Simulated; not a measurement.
# Lu2, a composed functional: a self-consistent calculation at fixed positions

Program: an electronic-structure code (development build), plane waves with its own PAW datasets. The cell matches entry 1538632 of the Crystallography Open Database, at 1.021 times its volume per atom.

## Input

Lengths are in Å, energies in eV and positions fractional. Keys for the starting density, mixing and convergence are left out.

```yaml
crystal:
  lattice:
    - [1.771154, 3.067729, 0.0]
    - [-1.771154, 3.067729, 0.0]
    - [0.0, 0.0, 5.619699]
  atoms:
    - { symbol: Lu, position: [0.3333, 0.3334, 0.25] }
    - { symbol: Lu, position: [0.6666, 0.6667, 0.75] }
kpoints:
  mp_grid: { grid: [6, 6, 3], shift: [0.0, 0.0, 0.5] }
magnetization:
  spin_polarized: false
scf:
  occupations: { method: fermi_dirac, width: 0.0318 }
  lower_state_search: "off"
hamiltonian:
  pseudopotentials: { kind: paw }
  xc: { exchange: r2scan, correlation: pbesol }
basis:
  ecutwfc: 500
```

## Result

- Free energy: -29510.7046 eV per cell, -14755.3523 eV per atom (its zero depends on the PAW datasets)
- Energy extrapolated to zero smearing: -29510.6991 eV per cell
- Valence electrons: 50
- k-points at the start of the run: 26
- Spin: not polarised

Electrons near each atom are the smooth valence density's integral over a sphere (radii in Å: Lu 1.40). The spheres may overlap, only waves up to 11 Å⁻¹ are summed, and the values aren't ionic charges.

| Atom | Electrons |
|---|---|
| Lu 1 | 22.79 |
| Lu 2 | 22.79 |

Long-wave Fourier components of the smooth valence density, as its integral over the cell times exp(-iG·r), in electrons:

| h k l | d, Å | Re | Im |
|---|---|---|---|
| 1 1 0 | 3.068 | -17.3 | 0.00 |
| 0 1 0 | 3.068 | -17.3 | 0.01 |
| 1 0 0 | 3.068 | -17.3 | -0.01 |
| 0 0 2 | 2.810 | -32.8 | 0.00 |
| 1 1 1 | 2.693 | 27.7 | 0.00 |
| 1 1 -1 | 2.693 | -27.7 | 0.00 |
| 0 1 1 | 2.693 | -27.7 | 0.01 |
| 0 1 -1 | 2.693 | 27.7 | -0.01 |
| 1 0 1 | 2.693 | -27.7 | -0.01 |
| 1 0 -1 | 2.693 | 27.7 | 0.01 |
| 1 1 2 | 2.072 | 13.2 | 0.00 |
| 1 1 -2 | 2.072 | 13.2 | 0.00 |
| 0 1 2 | 2.072 | 13.2 | 0.00 |
| 0 1 -2 | 2.072 | 13.2 | 0.00 |

This state isn't known to be the ground state.
